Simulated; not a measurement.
# Ag2Y2, a composed functional: a self-consistent calculation at fixed positions

Program: an electronic-structure code (development build), plane waves with its own PAW datasets. The cell is a known structure type with other elements put in, at an estimated volume, with no exact symmetry. It was generated, and needn't be a real material.

## Input

Lengths are in Å, energies in eV and positions fractional. Keys for the starting density, mixing and convergence are left out.

```yaml
crystal:
  lattice:
    - [3.5557282, -0.00518055, -3.77792529]
    - [0.03416927, 3.66042442, 0.03935084]
    - [3.4952921, 0.07352011, 3.71748918]
  atoms:
    - { symbol: Ag, position: [0.948591, 0.954035, 0.002367] }
    - { symbol: Ag, position: [0.489317, 0.032696, 0.542385] }
    - { symbol: "Y", position: [0.032116, 0.561135, 0.490319] }
    - { symbol: "Y", position: [0.490932, 0.534259, 0.065776] }
kpoints:
  mp_grid: { grid: [4, 5, 4], shift: [0.5, 0.5, 0.5] }
magnetization:
  spin_polarized: false
scf:
  occupations: { method: fermi_dirac }
  lower_state_search: "off"
hamiltonian:
  pseudopotentials: { kind: paw }
  xc: { exchange: r2scan, correlation: pbesol }
basis:
  ecutwfc: 500
```

## Result

- Free energy: -22958.6017 eV per cell, -5739.6504 eV per atom (its zero depends on the PAW datasets)
- Energy extrapolated to zero smearing: -22958.5564 eV per cell
- Valence electrons: 60
- k-points at the start of the run: 40
- Spin: not polarised

Electrons near each atom are the smooth valence density's integral over a sphere (radii in Å: Ag 1.40, Y 1.40). The spheres may overlap, only waves up to 11 Å⁻¹ are summed, and the values aren't ionic charges.

| Atom | Electrons |
|---|---|
| Ag 1 | 18.18 |
| Ag 2 | 18.17 |
| Y 3 | 8.83 |
| Y 4 | 8.82 |

Long-wave Fourier components of the smooth valence density, as the integral over the cell of the density times exp(-iG·r), in electrons:

| h k l | d, Å | Re | Im |
|---|---|---|---|
| 1 0 0 | 5.178 | -0.98 | 2.01 |
| 0 0 1 | 5.092 | -0.10 | 0.30 |
| 1 0 -1 | 3.747 | 15.4 | 8.36 |
| 0 1 0 | 3.659 | 15.7 | 4.93 |
| 1 0 1 | 3.525 | 15.4 | 4.51 |
| 0 1 1 | 3.013 | 1.61 | 10.6 |
| 1 -1 0 | 2.989 | 0.36 | -2.60 |
| 1 1 0 | 2.987 | -1.41 | 11.0 |
| 0 1 -1 | 2.932 | -0.95 | -0.09 |
| 1 -1 -1 | 2.646 | 29.0 | 9.75 |
| 1 1 -1 | 2.590 | 27.7 | 6.48 |
| 2 0 0 | 2.589 | 28.2 | 7.03 |
| 1 1 1 | 2.563 | 26.6 | -2.57 |
| 0 0 2 | 2.546 | 27.5 | -8.50 |

This state isn't known to be the ground state.
